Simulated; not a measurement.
# K2Au2S2, r2SCAN with spin-orbit coupling: a self-consistent calculation at fixed positions

Program: an electronic-structure code (development build), plane waves with its own PAW datasets. The cell is strained, with displaced atoms. It was generated, and needn't be a real material.

## Input

Lengths are in Å, energies in eV and positions fractional. Keys for the starting density, mixing and convergence are left out.

```yaml
crystal:
  lattice:
    - [3.153122, 4.043255, -0.017141]
    - [3.317672, -4.175398, -0.040861]
    - [0.059989, -0.019701, -6.568743]
  atoms:
    - { symbol: K, position: [0.379245, 0.618028, 0.754202] }
    - { symbol: K, position: [0.628808, 0.374082, 0.21614] }
    - { symbol: Au, position: [0.009937, 0.989748, 0.993605] }
    - { symbol: Au, position: [0.984029, 0.973869, 0.502075] }
    - { symbol: S, position: [0.800099, 0.171833, 0.763896] }
    - { symbol: S, position: [0.190492, 0.757381, 0.244611] }
kpoints:
  mp_grid: { grid: [4, 4, 3], shift: [0.5, 0.5, 0.0] }
magnetization:
  noncollinear: true
  spin_orbit: true
scf:
  occupations: { method: fermi_dirac, width: 0.0557 }
hamiltonian:
  pseudopotentials: { kind: paw_fr }
  xc: r2scan
basis:
  ecutwfc: 500
```

## Result

- Free energy: -31176.9986 eV per cell, -5196.1664 eV per atom (its zero depends on the PAW datasets)
- Energy extrapolated to zero smearing: -31176.9986 eV per cell
- Valence electrons: 68
- k-points at the start of the run: 24
- Spin: spinor wavefunctions, with every site's spin moment under 0.01 μB

Electrons near each atom are the smooth valence density's integral over a sphere (radii in Å: K 1.40, Au 1.40, S 1.32). The spheres may overlap, only waves up to 11 Å⁻¹ are summed, and the values aren't ionic charges.

| Atom | Electrons |
|---|---|
| K 1 | 7.81 |
| K 2 | 7.81 |
| Au 3 | 18.03 |
| Au 4 | 17.87 |
| S 5 | 5.55 |
| S 6 | 5.37 |

Long-wave Fourier components of the smooth valence density, as the integral over the cell of the density times exp(-iG·r), in electrons:

| h k l | d, Å | Re | Im |
|---|---|---|---|
| 0 0 1 | 6.568 | 2.42 | 1.04 |
| 0 1 0 | 5.183 | 24.1 | 3.97 |
| 1 0 0 | 4.984 | 24.8 | 0.93 |
| 1 -1 0 | 4.107 | 22.6 | -1.51 |
| 0 1 1 | 4.104 | -2.04 | -0.33 |
| 0 1 -1 | 4.034 | 0.61 | -4.54 |
| 1 0 1 | 3.991 | 0.63 | -1.06 |
| 1 0 -1 | 3.950 | -2.36 | -1.52 |
| 1 -1 -1 | 3.490 | 14.3 | -3.72 |
| 1 -1 1 | 3.474 | -15.1 | 0.27 |
| 0 0 2 | 3.284 | 8.63 | -0.95 |
| 1 1 0 | 3.233 | 40.5 | 4.68 |
| 1 1 1 | 2.921 | 1.99 | -2.08 |
| 1 1 -1 | 2.880 | 1.68 | -3.65 |

This state isn't known to be the ground state.
